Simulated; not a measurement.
# CBr4, a composed functional: a self-consistent calculation at fixed positions

Program: an electronic-structure code (development build), plane waves with its own PAW datasets. The system is an isolated atom, molecule or cluster in a periodic box.

## Input

Lengths are in Å, energies in eV and positions fractional. Keys for the starting density, mixing and convergence are left out.

```yaml
crystal:
  lattice:
    - [10.465356, 0.0, 0.0]
    - [0.0, 10.465356, 0.0]
    - [0.0, 0.0, 10.465356]
  atoms:
    - { symbol: C, position: [0.5, 0.5, 0.5] }
    - { symbol: Br, position: [0.610020787, 0.610020787, 0.610020787] }
    - { symbol: Br, position: [0.610020787, 0.389979213, 0.389979213] }
    - { symbol: Br, position: [0.389979213, 0.610020787, 0.389979213] }
    - { symbol: Br, position: [0.389979213, 0.389979213, 0.610020787] }
kpoints:
  mp_grid: { grid: [1, 1, 1], shift: [0.0, 0.0, 0.0] }
magnetization:
  spin_polarized: false
scf:
  occupations: { method: methfessel_paxton, width: 0.0228 }
  lower_state_search: "off"
hamiltonian:
  pseudopotentials: { kind: paw }
  xc: { exchange: r2scan, correlation: pbesol }
basis:
  ecutwfc: 500
```

## Result

- Free energy: -11447.3698 eV per cell, -2289.4740 eV per atom (its zero depends on the PAW datasets)
- Energy extrapolated to zero smearing: -11447.3698 eV per cell
- Valence electrons: 32
- k-points at the start of the run: 1
- Spin: not polarised

Electrons near each atom are the smooth valence density's integral over a sphere (radii in Å: C 1.06, Br 1.40). The spheres may overlap, only waves up to 11 Å⁻¹ are summed, and the values aren't ionic charges.

| Atom | Electrons |
|---|---|
| C 1 | 3.66 |
| Br 2 | 6.13 |
| Br 3 | 6.13 |
| Br 4 | 6.13 |
| Br 5 | 6.13 |

Long-wave Fourier components of the smooth valence density, as its integral over the cell times exp(-iG·r), in electrons:

| h k l | d, Å | Re | Im |
|---|---|---|---|
| 0 0 1 | 10.465 | -23.8 | 0.00 |
| 0 1 0 | 10.465 | -23.8 | 0.00 |
| 1 0 0 | 10.465 | -23.8 | 0.00 |
| 0 1 1 | 7.400 | 17.8 | 0.00 |
| 0 1 -1 | 7.400 | 17.8 | 0.00 |
| 1 0 1 | 7.400 | 17.8 | 0.00 |
| 1 0 -1 | 7.400 | 17.8 | 0.00 |
| 1 1 0 | 7.400 | 17.8 | 0.00 |
| 1 -1 0 | 7.400 | 17.8 | 0.00 |
| 1 1 1 | 6.042 | -13.5 | -5.60 |
| 1 1 -1 | 6.042 | -13.5 | 5.60 |
| 1 -1 1 | 6.042 | -13.5 | 5.60 |
| 1 -1 -1 | 6.042 | -13.5 | -5.60 |
| 0 0 2 | 5.233 | 7.17 | 0.00 |

This state isn't known to be the ground state.
